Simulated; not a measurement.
# La2Co2N4, r2SCAN with spin-orbit coupling: a self-consistent calculation at fixed positions

Program: an electronic-structure code (development build), plane waves with its own PAW datasets. The cell is a known structure type with other elements put in, at an estimated volume. It was generated, and needn't be a real material.

## Input

Lengths are in Å, energies in eV and positions fractional. Keys for the starting density, mixing and convergence are left out.

```yaml
crystal:
  lattice:
    - [4.026587, 0.0, 0.0]
    - [0.0, 3.695786, 0.0]
    - [0.0, 0.0, 7.714701]
  atoms:
    - { symbol: La, position: [0.25, 0.75, 0.849] }
    - { symbol: La, position: [0.75, 0.25, 0.151] }
    - { symbol: Co, position: [0.25, 0.75, 0.414], spin: 3, spin_axis: [0.0, 0.0, 1.0] }
    - { symbol: Co, position: [0.75, 0.25, 0.586], spin: 3, spin_axis: [0.0, 0.0, 1.0] }
    - { symbol: "N", position: [0.25, 0.25, 0.5255] }
    - { symbol: "N", position: [0.75, 0.75, 0.4745] }
    - { symbol: "N", position: [0.25, 0.75, 0.1632] }
    - { symbol: "N", position: [0.75, 0.25, 0.8368] }
kpoints:
  mp_grid: { grid: [5, 5, 3], shift: [0.5, 0.0, 0.0] }
magnetization:
  noncollinear: true
  spin_orbit: true
scf:
  occupations: { method: gaussian, width: 0.2523 }
hamiltonian:
  pseudopotentials: { kind: paw_fr }
  xc: r2scan
basis:
  ecutwfc: 500
```

## Result

- Free energy: -24305.2047 eV per cell, -3038.1506 eV per atom (its zero depends on the PAW datasets)
- Energy extrapolated to zero smearing: -24305.1378 eV per cell
- Valence electrons: 76
- k-points at the start of the run: 18
- Spin: spinor wavefunctions
- Total spin moment of the cell: about (0.0, 0.0, 3.0) μB

Electrons near each atom are the smooth valence density's integral over a sphere (radii in Å: La 1.40, Co 1.39, N 1.02). The spheres may overlap, only waves up to 11 Å⁻¹ are summed, and the values aren't ionic charges. The spin moments are the program's own, under a smooth weight round each atom that overlaps its neighbours', so an atom can show some of a neighbour's spin and they needn't add up to the total.

| Atom | Electrons | Spin moment (x, y, z), μB |
|---|---|---|
| La 1 | 8.21 | 0.00, 0.00, 0.01 |
| La 2 | 8.21 | 0.00, 0.00, 0.01 |
| Co 3 | 17.07 | 0.00, 0.00, 1.38 |
| Co 4 | 17.07 | 0.00, 0.00, 1.38 |
| N 5 | 4.74 | 0.00, 0.00, 0.06 |
| N 6 | 4.74 | 0.00, 0.00, 0.06 |
| N 7 | 4.81 | 0.00, 0.00, 0.13 |
| N 8 | 4.81 | 0.00, 0.00, 0.13 |

Long-wave Fourier components of the smooth valence density, as its integral over the cell times exp(-iG·r), in electrons:

| h k l | d, Å | Re | Im |
|---|---|---|---|
| 0 0 1 | 7.715 | -21.3 | 0.00 |
| 0 0 2 | 3.857 | 13.3 | 0.00 |
| 1 0 1 | 3.570 | -11.0 | 0.00 |
| 1 0 -1 | 3.570 | 11.0 | 0.00 |
| 0 1 1 | 3.333 | 13.5 | 0.00 |
| 0 1 -1 | 3.333 | -13.5 | 0.00 |
| 1 0 2 | 2.785 | 20.0 | 0.00 |
| 1 0 -2 | 2.785 | -20.0 | 0.00 |
| 1 1 0 | 2.723 | 30.6 | 0.00 |
| 1 -1 0 | 2.723 | -30.6 | 0.00 |
| 0 1 2 | 2.669 | -23.2 | 0.00 |
| 0 1 -2 | 2.669 | 23.2 | 0.00 |
| 0 0 3 | 2.572 | -15.7 | 0.00 |
| 1 1 1 | 2.567 | -7.21 | 0.00 |

This state isn't known to be the ground state.
